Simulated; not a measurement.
# Pd5ZnS, PBE with spin-orbit coupling: a self-consistent calculation at fixed positions

Program: an electronic-structure code (development build), plane waves with its own PAW datasets. The cell is a known structure type with other elements put in, then strained and with its atoms displaced. It was generated, and needn't be a real material.

## Input

Lengths are in Å, energies in eV and positions fractional. Keys for the starting density, mixing and convergence are left out.

```yaml
crystal:
  lattice:
    - [3.914553, 0.011861, -0.003173]
    - [0.011861, 3.952052, 0.032734]
    - [-0.005573, 0.057493, 7.000785]
  atoms:
    - { symbol: Pd, position: [0.524045, 0.995052, 0.730602], spin: 1, spin_axis: [1.0, 0.0, 0.0] }
    - { symbol: Pd, position: [0.99121, 0.511797, 0.730563], spin: 1, spin_axis: [-0.5, 0.86602, 0.0] }
    - { symbol: Pd, position: [0.534519, 0.030164, 0.260992], spin: 1, spin_axis: [-0.49999, -0.86603, 0.0] }
    - { symbol: Pd, position: [0.022315, 0.515425, 0.261161], spin: 1, spin_axis: [1.0, 1.0e-05, 0.0] }
    - { symbol: Pd, position: [0.012114, 0.999388, 0.000354], spin: 1, spin_axis: [-0.50002, 0.86602, 0.0] }
    - { symbol: Zn, position: [0.494842, 0.49206, 0.996361] }
    - { symbol: S, position: [0.00404, 0.015468, 0.514112] }
kpoints:
  mp_grid: { grid: [5, 5, 3], shift: [0.5, 0.0, 0.0] }
magnetization:
  noncollinear: true
  spin_orbit: true
scf:
  occupations: { method: gaussian, width: 0.0169 }
hamiltonian:
  pseudopotentials: { kind: paw_fr }
  xc: pbe
basis:
  ecutwfc: 420
```

## Result

- Free energy: -39097.4983 eV per cell, -5585.3569 eV per atom (its zero depends on the PAW datasets)
- Energy extrapolated to zero smearing: -39097.4981 eV per cell
- Valence electrons: 108
- k-points at the start of the run: 75
- Spin: spinor wavefunctions, with every site's spin moment under 0.01 μB

Electrons near each atom are the smooth valence density's integral over a sphere (radii in Å: Pd 1.40, Zn 1.40, S 1.32). The spheres may overlap, only waves up to 11 Å⁻¹ are summed, and the values aren't ionic charges.

| Atom | Electrons |
|---|---|
| Pd 1 | 17.41 |
| Pd 2 | 17.40 |
| Pd 3 | 17.34 |
| Pd 4 | 17.33 |
| Pd 5 | 17.42 |
| Zn 6 | 11.42 |
| S 7 | 5.42 |

Long-wave Fourier components of the smooth valence density, as its integral over the cell times exp(-iG·r), in electrons:

| h k l | d, Å | Re | Im |
|---|---|---|---|
| 0 0 1 | 7.000 | 16.2 | 0.49 |
| 0 1 0 | 3.952 | 7.68 | -0.59 |
| 1 0 0 | 3.914 | 8.07 | 2.44 |
| 0 0 2 | 3.500 | -25.6 | -2.89 |
| 0 1 1 | 3.466 | -1.72 | 0.05 |
| 1 0 -1 | 3.419 | 2.29 | -1.56 |
| 0 1 -1 | 3.417 | 3.25 | -0.42 |
| 1 0 1 | 3.414 | -0.98 | -1.58 |
| 1 1 0 | 2.789 | -21.3 | 8.04 |
| 1 -1 0 | 2.773 | -22.2 | 0.49 |
| 0 1 2 | 2.642 | 5.04 | -1.44 |
| 1 0 -2 | 2.611 | 3.77 | -3.21 |
| 1 0 2 | 2.607 | 4.56 | -4.65 |
| 1 1 1 | 2.601 | 24.8 | -1.09 |

This state isn't known to be the ground state.
